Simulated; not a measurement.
# Y2Bi2Au4Gd2Pb2, PBE: a self-consistent calculation at fixed positions

Program: an electronic-structure code (development build), plane waves with its own PAW datasets. The cell is a stack of two films. It was generated, and needn't be a real material.

## Input

Lengths are in Å, energies in eV and positions fractional. Keys for the starting density, mixing and convergence are left out.

```yaml
crystal:
  lattice:
    - [4.869041, 0.018761, -0.012661]
    - [2.450768, 4.177774, -0.026812]
    - [-0.042801, -0.079952, 16.43215]
  atoms:
    - { symbol: "Y", position: [0.802961, 0.695534, 0.122723] }
    - { symbol: "Y", position: [0.170167, 0.958907, 0.385051] }
    - { symbol: Bi, position: [0.083902, 0.124266, 0.200577] }
    - { symbol: Bi, position: [0.505141, 0.27693, 0.443125] }
    - { symbol: Au, position: [0.523191, 0.396853, 0.076027] }
    - { symbol: Au, position: [0.917099, 0.628352, 0.32571] }
    - { symbol: Gd, position: [0.416774, 0.430875, 0.679973] }
    - { symbol: Gd, position: [0.798169, 0.787365, 0.925548] }
    - { symbol: Pb, position: [0.744501, 0.751579, 0.555094] }
    - { symbol: Pb, position: [0.103754, 0.034225, 0.794886] }
    - { symbol: Au, position: [0.136996, 0.081499, 0.632936] }
    - { symbol: Au, position: [0.468408, 0.33461, 0.848133] }
kpoints:
  mp_grid: { grid: [4, 4, 2], shift: [0.5, 0.5, 0.0] }
magnetization:
  spin_polarized: false
scf:
  occupations: { method: fermi_dirac, width: 0.0903 }
  lower_state_search: "off"
hamiltonian:
  pseudopotentials: { kind: paw }
  xc: pbe
basis:
  ecutwfc: 420
```

## Result

- Free energy: -127553.3132 eV per cell, -10629.4428 eV per atom (its zero depends on the PAW datasets)
- Energy extrapolated to zero smearing: -127552.4943 eV per cell
- Valence electrons: 192
- k-points at the start of the run: 16
- Spin: not polarised

Electrons near each atom are the smooth valence density's integral over a sphere (radii in Å: Y 1.40, Bi 1.40, Au 1.40, Gd 1.40, Pb 1.40). The spheres may overlap, only waves up to 11 Å⁻¹ are summed, and the values aren't ionic charges.

| Atom | Electrons |
|---|---|
| Y 1 | 9.07 |
| Y 2 | 9.04 |
| Bi 3 | 13.01 |
| Bi 4 | 13.05 |
| Au 5 | 17.86 |
| Au 6 | 17.88 |
| Gd 7 | 15.97 |
| Gd 8 | 15.88 |
| Pb 9 | 12.07 |
| Pb 10 | 12.19 |
| Au 11 | 18.00 |
| Au 12 | 17.99 |

Long-wave Fourier components of the smooth valence density, as its integral over the cell times exp(-iG·r), in electrons:

| h k l | d, Å | Re | Im |
|---|---|---|---|
| 0 0 1 | 16.431 | -4.12 | 12.0 |
| 0 0 2 | 8.216 | -8.75 | -0.80 |
| 0 0 3 | 5.477 | 1.92 | -3.06 |
| 1 1 0 | 4.218 | 2.01 | 15.4 |
| 1 0 0 | 4.190 | -2.29 | 0.72 |
| 0 1 0 | 4.168 | -5.46 | -12.4 |
| 0 0 4 | 4.108 | -44.6 | -5.24 |
| 1 1 -1 | 4.095 | 15.2 | -2.86 |
| 1 1 1 | 4.077 | -2.11 | 27.9 |
| 1 0 1 | 4.061 | 5.40 | -4.27 |
| 1 0 -1 | 4.060 | -27.0 | 33.7 |
| 0 1 -1 | 4.050 | -24.8 | -8.69 |
| 0 1 1 | 4.031 | 2.89 | 7.74 |
| 1 1 -2 | 3.767 | 14.4 | 29.3 |

This state isn't known to be the ground state.
